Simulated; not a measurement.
# Sr2MnO4, a composed functional: a self-consistent calculation at fixed positions

Program: an electronic-structure code (development build), plane waves with its own PAW datasets. The cell is a slab in vacuum. It was generated, and needn't be a real material.

## Input

Lengths are in Å, energies in eV and positions fractional. Keys for the starting density, mixing and convergence are left out.

```yaml
crystal:
  lattice:
    - [3.813289, 0.0, 0.0]
    - [0.021074, -3.855395, 0.0]
    - [0.0, 0.0, 20.90061654]
  atoms:
    - { symbol: Sr, position: [0.721036, 0.249402, 0.59038161] }
    - { symbol: Sr, position: [0.738788, 0.251022, 0.41630286] }
    - { symbol: Mn, position: [0.22674, 0.749171, 0.50161168] }
    - { symbol: O, position: [0.231677, 0.263989, 0.5039122] }
    - { symbol: O, position: [0.731004, 0.747041, 0.50094178] }
    - { symbol: O, position: [0.266771, 0.759782, 0.40668657] }
    - { symbol: O, position: [0.214019, 0.716872, 0.59331343] }
kpoints:
  mp_grid: { grid: [5, 5, 1], shift: [0.0, 0.5, 0.0] }
magnetization:
  spin_polarized: true
scf:
  occupations: { method: cold, width: 0.018 }
hamiltonian:
  pseudopotentials: { kind: paw }
  xc: { exchange: r2scan, correlation: pbesol }
efield:
  axis: 3
  dipole_correction: true
basis:
  ecutwfc: 500
```

## Result

- Free energy: -13319.1285 eV per cell, -1902.7326 eV per atom (its zero depends on the PAW datasets)
- Energy extrapolated to zero smearing: -13319.1285 eV per cell
- Valence electrons: 59
- k-points at the start of the run: 13
- Spin: collinear
- Total spin moment of the cell: about 3.0 μB

Electrons near each atom are the smooth valence density's integral over a sphere (radii in Å: Sr 1.40, Mn 1.40, O 0.95). The spheres may overlap, only waves up to 11 Å⁻¹ are summed, and the values aren't ionic charges. The spin moments are the program's own, from other spheres that don't overlap.

| Atom | Electrons | Spin moment, μB |
|---|---|---|
| Sr 1 | 8.03 | 0.00 |
| Sr 2 | 8.04 | 0.00 |
| Mn 3 | 15.55 | 2.49 |
| O 4 | 5.79 | 0.03 |
| O 5 | 5.80 | 0.05 |
| O 6 | 5.64 | 0.01 |
| O 7 | 5.67 | 0.02 |

Long-wave Fourier components of the smooth valence density, as its integral over the cell times exp(-iG·r), in electrons:

| h k l | d, Å | Re | Im |
|---|---|---|---|
| 0 0 1 | 20.901 | -53.5 | 0.67 |
| 0 0 2 | 10.450 | 39.4 | -1.00 |
| 0 0 3 | 6.967 | -22.0 | 0.89 |
| 0 0 4 | 5.225 | 7.46 | -0.50 |
| 0 0 5 | 4.180 | -0.03 | 0.16 |
| 0 1 0 | 3.855 | -1.39 | 10.1 |
| 1 0 0 | 3.813 | 0.80 | -10.0 |
| 0 1 1 | 3.791 | 1.50 | -10.8 |
| 0 1 -1 | 3.791 | 1.00 | -9.28 |
| 1 0 1 | 3.751 | -0.92 | 10.6 |
| 1 0 -1 | 3.751 | -0.91 | 9.32 |
| 0 1 2 | 3.617 | -1.16 | 11.0 |
| 0 1 -2 | 3.617 | -0.61 | 8.56 |
| 1 0 2 | 3.582 | 1.02 | -10.7 |

This state isn't known to be the ground state.
